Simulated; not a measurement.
# CuO, PBE: a self-consistent calculation at fixed positions

Program: an electronic-structure code (development build), plane waves with its own PAW datasets. The cell is a known structure type with other elements put in, at an estimated volume. It was generated, and needn't be a real material.

## Input

Lengths are in Å, energies in eV and positions fractional. Keys for the starting density, mixing and convergence are left out.

```yaml
crystal:
  lattice:
    - [0.0, 2.25062572, 2.25062572]
    - [2.25062572, 0.0, 2.25062572]
    - [2.25062572, 2.25062572, 0.0]
  atoms:
    - { symbol: Cu, position: [0.0, 0.0, 0.0], spin: 1.0 }
    - { symbol: O, position: [0.25, 0.25, 0.25] }
kpoints:
  mp_grid: { grid: [7, 7, 7], shift: [0.0, 0.0, 0.0] }
magnetization:
  spin_polarized: true
scf:
  occupations: { method: fermi_dirac, width: 0.0862 }
hamiltonian:
  pseudopotentials: { kind: paw }
  xc: pbe
basis:
  ecutwfc: 420
```

## Result

- Free energy: -7190.9967 eV per cell, -3595.4984 eV per atom (its zero depends on the PAW datasets)
- Energy extrapolated to zero smearing: -7190.9682 eV per cell
- Valence electrons: 25
- k-points at the start of the run: 20
- Spin: collinear, with every site's spin moment under 0.01 μB

Electrons near each atom are the smooth valence density's integral over a sphere (radii in Å: Cu 1.40, O 0.95). The spheres may overlap, only waves up to 11 Å⁻¹ are summed, and the values aren't ionic charges.

| Atom | Electrons |
|---|---|
| Cu 1 | 19.12 |
| O 2 | 5.66 |

Long-wave Fourier components of the smooth valence density, as its integral over the cell times exp(-iG·r), in electrons:

| h k l | d, Å | Re | Im |
|---|---|---|---|
| 0 0 1 | 2.599 | 13.5 | -4.00 |
| 0 1 0 | 2.599 | 13.5 | -4.00 |
| 1 0 0 | 2.599 | 13.5 | -4.00 |
| 1 1 1 | 2.599 | 13.5 | 4.00 |
| 0 1 1 | 2.251 | 8.94 | 0.00 |
| 1 0 1 | 2.251 | 8.94 | 0.00 |
| 1 1 0 | 2.251 | 8.94 | 0.00 |
| 1 2 1 | 1.591 | 11.2 | 0.00 |
| 2 1 1 | 1.591 | 11.2 | 0.00 |
| 0 1 -1 | 1.591 | 11.2 | 0.00 |
| 1 0 -1 | 1.591 | 11.2 | 0.00 |
| 1 1 2 | 1.591 | 11.2 | 0.00 |
| 1 -1 0 | 1.591 | 11.2 | 0.00 |
| 0 1 2 | 1.357 | 7.57 | 1.38 |

This state isn't known to be the ground state.
